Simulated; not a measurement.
# B4GaInCa, HSE06: a self-consistent calculation at fixed positions

Program: an electronic-structure code (development build), plane waves with its own PAW datasets. The cell is a known structure type with other elements put in, at an estimated volume. It was generated, and needn't be a real material.

## Input

Lengths are in Å, energies in eV and positions fractional. Keys for the starting density, mixing and convergence are left out.

```yaml
crystal:
  lattice:
    - [3.365753, 0.0, 0.0]
    - [-1.682877, 2.914828, 0.0]
    - [0.0, 0.0, 10.939773]
  atoms:
    - { symbol: B, position: [0.0, 0.0, 0.342] }
    - { symbol: B, position: [0.3333, 0.6667, 0.102] }
    - { symbol: Ga, position: [0.3333, 0.6667, 0.286] }
    - { symbol: In, position: [0.3333, 0.6667, 0.804] }
    - { symbol: Ca, position: [0.0, 0.0, 0.537] }
    - { symbol: B, position: [0.6667, 0.3333, 0.923] }
    - { symbol: B, position: [0.3333, 0.6667, 0.611] }
kpoints:
  mp_grid: { grid: [4, 4, 1], shift: [0, 0, 0] }
magnetization:
  spin_polarized: false
scf:
  occupations: { method: methfessel_paxton, width: 0.0573 }
hamiltonian:
  pseudopotentials: { kind: paw }
  xc: hse06
basis:
  ecutwfc: 420
```

## Result

The hybrid ran on the mesh above. Its free energy and density were then corrected to a 6×6×2 mesh, by adding the change that a PBE run showed between the two meshes.

- Free energy: -11811.3113 eV per cell, -1687.3302 eV per atom (its zero depends on the PAW datasets)
- Valence electrons: 48
- k-points at the start of the run: 7
- Spin: not polarised

Electrons near each atom are the smooth valence density's integral over a sphere (radii in Å: B 1.15, Ga 1.40, In 1.40, Ca 1.40). The spheres may overlap, only waves up to 11 Å⁻¹ are summed, and the values aren't ionic charges.

| Atom | Electrons |
|---|---|
| B 1 | 2.86 |
| B 2 | 2.10 |
| Ga 3 | 12.70 |
| In 4 | 11.77 |
| Ca 5 | 9.30 |
| B 6 | 2.33 |
| B 7 | 2.90 |

Long-wave Fourier components of the smooth valence density, as its integral over the cell times exp(-iG·r), in electrons:

| h k l | d, Å | Re | Im |
|---|---|---|---|
| 0 0 1 | 10.940 | -6.91 | 0.66 |
| 0 0 2 | 5.470 | -9.91 | 7.61 |
| 0 0 3 | 3.647 | -3.86 | 8.92 |
| 1 -1 0 | 2.915 | -3.25 | 15.2 |
| 1 0 0 | 2.915 | -3.21 | -15.2 |
| 0 1 0 | 2.915 | -3.21 | 15.2 |
| 1 -1 1 | 2.817 | -4.54 | 0.04 |
| 1 -1 -1 | 2.817 | -8.36 | -1.42 |
| 1 0 1 | 2.817 | -8.34 | 1.42 |
| 1 0 -1 | 2.817 | -4.53 | -0.05 |
| 0 1 1 | 2.817 | -4.53 | 0.05 |
| 0 1 -1 | 2.817 | -8.34 | -1.42 |
| 0 0 4 | 2.735 | 6.71 | -18.6 |
| 1 -1 2 | 2.572 | 5.40 | -15.4 |

This state isn't known to be the ground state.
